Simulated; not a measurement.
# Cu2P2Na4, a composed functional: a self-consistent calculation at fixed positions

Program: an electronic-structure code (development build), plane waves with its own PAW datasets. The cell is strained, with displaced atoms. It was generated, and needn't be a real material.

## Input

Lengths are in Å, energies in eV and positions fractional. Keys for the starting density, mixing and convergence are left out.

```yaml
crystal:
  lattice:
    - [4.364052, 3.506278, -0.00068]
    - [4.36685, -3.509754, -0.080221]
    - [0.049455, -0.060396, -5.349181]
  atoms:
    - { symbol: Cu, position: [0.502033, 0.510492, 0.993203] }
    - { symbol: Cu, position: [0.503836, 0.494096, 0.4965] }
    - { symbol: P, position: [0.244715, 0.757087, 0.74167] }
    - { symbol: P, position: [0.756753, 0.245046, 0.255038] }
    - { symbol: Na, position: [0.680545, 0.957121, 0.751875] }
    - { symbol: Na, position: [0.305154, 0.025559, 0.247104] }
    - { symbol: Na, position: [0.962624, 0.676185, 0.245546] }
    - { symbol: Na, position: [0.030275, 0.311764, 0.749806] }
kpoints:
  mp_grid: { grid: [4, 4, 4], shift: [0.0, 0.5, 0.0] }
magnetization:
  spin_polarized: false
scf:
  occupations: { method: fermi_dirac }
  lower_state_search: "off"
hamiltonian:
  pseudopotentials: { kind: paw }
  xc: { exchange: r2scan, correlation: pbesol }
basis:
  ecutwfc: 500
```

## Result

- Free energy: -20760.8765 eV per cell, -2595.1096 eV per atom (its zero depends on the PAW datasets)
- Energy extrapolated to zero smearing: -20760.8762 eV per cell
- Valence electrons: 84
- k-points at the start of the run: 32
- Spin: not polarised

Electrons near each atom are the smooth valence density's integral over a sphere (radii in Å: Cu 1.40, P 1.39, Na 1.40). The spheres may overlap, only waves up to 11 Å⁻¹ are summed, and the values aren't ionic charges.

| Atom | Electrons |
|---|---|
| Cu 1 | 18.70 |
| Cu 2 | 18.69 |
| P 3 | 4.63 |
| P 4 | 4.63 |
| Na 5 | 8.26 |
| Na 6 | 8.25 |
| Na 7 | 8.26 |
| Na 8 | 8.26 |

Long-wave Fourier components of the smooth valence density, as the integral over the cell of the density times exp(-iG·r), in electrons:

| h k l | d, Å | Re | Im |
|---|---|---|---|
| 0 1 0 | 5.469 | -25.5 | 1.09 |
| 1 0 0 | 5.467 | -25.0 | 0.71 |
| 0 0 1 | 5.348 | 0.10 | 0.36 |
| 1 1 0 | 4.365 | 22.2 | -2.58 |
| 0 1 1 | 3.881 | 4.44 | 1.84 |
| 1 0 -1 | 3.834 | 4.75 | 0.77 |
| 1 0 1 | 3.811 | -4.57 | -1.01 |
| 0 1 -1 | 3.769 | -4.31 | 1.75 |
| 1 -1 0 | 3.507 | 20.4 | -0.06 |
| 1 1 1 | 3.413 | -0.66 | -1.44 |
| 1 1 -1 | 3.351 | -0.31 | -1.13 |
| 1 -1 -1 | 2.964 | 25.8 | 0.82 |
| 1 -1 1 | 2.903 | -25.5 | 2.05 |
| 0 2 0 | 2.735 | 28.2 | -0.14 |

This state isn't known to be the ground state.
